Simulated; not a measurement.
# Ga2LiMo, PBE: a self-consistent calculation at fixed positions

Program: an electronic-structure code (development build), plane waves with its own PAW datasets. The cell is disordered. It was generated, and needn't be a real material.

## Input

Lengths are in Å, energies in eV and positions fractional. Keys for the starting density, mixing and convergence are left out.

```yaml
crystal:
  lattice:
    - [4.049265, 0.053123, 0.501109]
    - [0.516041, 3.534005, 0.101481]
    - [0.001316, -0.502064, 4.083126]
  atoms:
    - { symbol: Ga, position: [0.803509, 0.520998, 0.216796] }
    - { symbol: Ga, position: [0.208117, 0.581247, 0.597975] }
    - { symbol: Li, position: [0.33482, 0.017548, 0.21345] }
    - { symbol: Mo, position: [0.717769, 0.12563, 0.695635] }
kpoints:
  mp_grid: { grid: [5, 5, 5], shift: [0.0, 0.0, 0.5] }
magnetization:
  spin_polarized: false
scf:
  occupations: { method: fermi_dirac }
  lower_state_search: "off"
hamiltonian:
  pseudopotentials: { kind: paw }
  xc: pbe
basis:
  ecutwfc: 420
```

## Result

- Free energy: -12725.7210 eV per cell, -3181.4302 eV per atom (its zero depends on the PAW datasets)
- Energy extrapolated to zero smearing: -12725.6753 eV per cell
- Valence electrons: 43
- k-points at the start of the run: 63
- Spin: not polarised

Electrons near each atom are the smooth valence density's integral over a sphere (radii in Å: Ga 1.40, Li 1.40, Mo 1.40). The spheres may overlap, only waves up to 11 Å⁻¹ are summed, and the values aren't ionic charges.

| Atom | Electrons |
|---|---|
| Ga 1 | 12.36 |
| Ga 2 | 12.39 |
| Li 3 | 3.29 |
| Mo 4 | 12.76 |

Long-wave Fourier components of the smooth valence density, as its integral over the cell times exp(-iG·r), in electrons:

| h k l | d, Å | Re | Im |
|---|---|---|---|
| 0 0 1 | 4.057 | -9.23 | 3.00 |
| 1 0 0 | 3.990 | 3.02 | 7.54 |
| 0 1 0 | 3.504 | -9.92 | -0.56 |
| 1 0 1 | 3.063 | 3.74 | 3.98 |
| 1 1 0 | 2.892 | 1.24 | 5.39 |
| 0 1 -1 | 2.816 | -0.16 | -8.62 |
| 1 0 -1 | 2.667 | -5.89 | 7.66 |
| 0 1 1 | 2.514 | 5.73 | 4.66 |
| 1 -1 0 | 2.433 | -12.8 | -0.41 |
| 1 1 1 | 2.361 | -20.5 | -1.08 |
| 1 1 -1 | 2.349 | 13.3 | -18.0 |
| 1 -1 1 | 2.255 | -9.18 | -12.3 |
| 0 0 2 | 2.029 | -8.70 | -12.9 |
| 2 0 0 | 1.995 | -16.0 | 0.45 |

This state isn't known to be the ground state.
